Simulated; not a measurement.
# Sn5Ti10, PBE: a self-consistent calculation at fixed positions

Program: an electronic-structure code (development build), plane waves with its own PAW datasets. The cell is a crystal's, with a point defect. It was generated, and needn't be a real material.

## Input

Lengths are in Å, energies in eV and positions fractional. Keys for the starting density, mixing and convergence are left out.

```yaml
crystal:
  lattice:
    - [7.607459, 0.098988, 0.19939]
    - [-3.718003, 7.003768, -0.169174]
    - [0.135106, -0.054362, 5.371611]
  atoms:
    - { symbol: Sn, position: [0.579533, 0.978652, 0.227991] }
    - { symbol: Sn, position: [0.596135, 0.578014, 0.793573] }
    - { symbol: Sn, position: [0.436186, 0.01389, 0.735281] }
    - { symbol: Sn, position: [0.402701, 0.397089, 0.245654] }
    - { symbol: Sn, position: [0.027006, 0.404852, 0.724538] }
    - { symbol: Ti, position: [0.329306, 0.628336, 0.966484] }
    - { symbol: Ti, position: [0.66353, 0.343078, 0.554312] }
    - { symbol: Ti, position: [0.665297, 0.349515, 0.019408] }
    - { symbol: Ti, position: [0.346259, 0.688683, 0.489608] }
    - { symbol: Ti, position: [0.248958, 0.011898, 0.238468] }
    - { symbol: Ti, position: [0.22136, 0.235066, 0.712602] }
    - { symbol: Ti, position: [0.004864, 0.248203, 0.220541] }
    - { symbol: Ti, position: [0.731609, 0.995425, 0.813528] }
    - { symbol: Ti, position: [0.784743, 0.769067, 0.20558] }
    - { symbol: Ti, position: [0.008061, 0.755037, 0.769012] }
kpoints:
  mp_grid: { grid: [3, 3, 4], shift: [0.5, 0.5, 0.5] }
magnetization:
  spin_polarized: false
scf:
  occupations: { method: fermi_dirac }
  lower_state_search: "off"
hamiltonian:
  pseudopotentials: { kind: paw }
  xc: pbe
basis:
  ecutwfc: 420
```

## Result

- Free energy: -55113.1949 eV per cell, -3674.2130 eV per atom (its zero depends on the PAW datasets)
- Energy extrapolated to zero smearing: -55112.8865 eV per cell
- Valence electrons: 190
- k-points at the start of the run: 18
- Spin: not polarised

Electrons near each atom are the smooth valence density's integral over a sphere (radii in Å: Sn 1.40, Ti 1.40). The spheres may overlap, only waves up to 11 Å⁻¹ are summed, and the values aren't ionic charges.

| Atom | Electrons |
|---|---|
| Sn 1 | 12.77 |
| Sn 2 | 12.93 |
| Sn 3 | 12.79 |
| Sn 4 | 12.77 |
| Sn 5 | 12.77 |
| Ti 6 | 11.28 |
| Ti 7 | 11.20 |
| Ti 8 | 11.25 |
| Ti 9 | 11.08 |
| Ti 10 | 10.75 |
| Ti 11 | 10.91 |
| Ti 12 | 10.71 |
| Ti 13 | 11.08 |
| Ti 14 | 10.73 |
| Ti 15 | 10.67 |

Long-wave Fourier components of the smooth valence density, as its integral over the cell times exp(-iG·r), in electrons:

| h k l | d, Å | Re | Im |
|---|---|---|---|
| 0 1 0 | 7.050 | -6.02 | -8.58 |
| 1 0 0 | 6.763 | -28.1 | -1.90 |
| 1 -1 0 | 6.618 | -1.64 | 7.76 |
| 0 0 1 | 5.365 | 10.6 | 14.1 |
| 0 1 -1 | 4.313 | 3.66 | 16.3 |
| 1 -1 1 | 4.284 | 10.5 | -8.54 |
| 1 0 1 | 4.279 | -2.71 | 17.4 |
| 0 1 1 | 4.227 | -3.27 | -7.47 |
| 1 0 -1 | 4.131 | 0.16 | 3.21 |
| 1 -1 -1 | 4.060 | 2.57 | 14.6 |
| 1 1 0 | 4.045 | -3.70 | -3.39 |
| 1 -2 0 | 3.952 | -13.0 | -4.11 |
| 2 -1 0 | 3.799 | 11.3 | 5.14 |
| 0 2 0 | 3.525 | 1.06 | 12.1 |

This state isn't known to be the ground state.
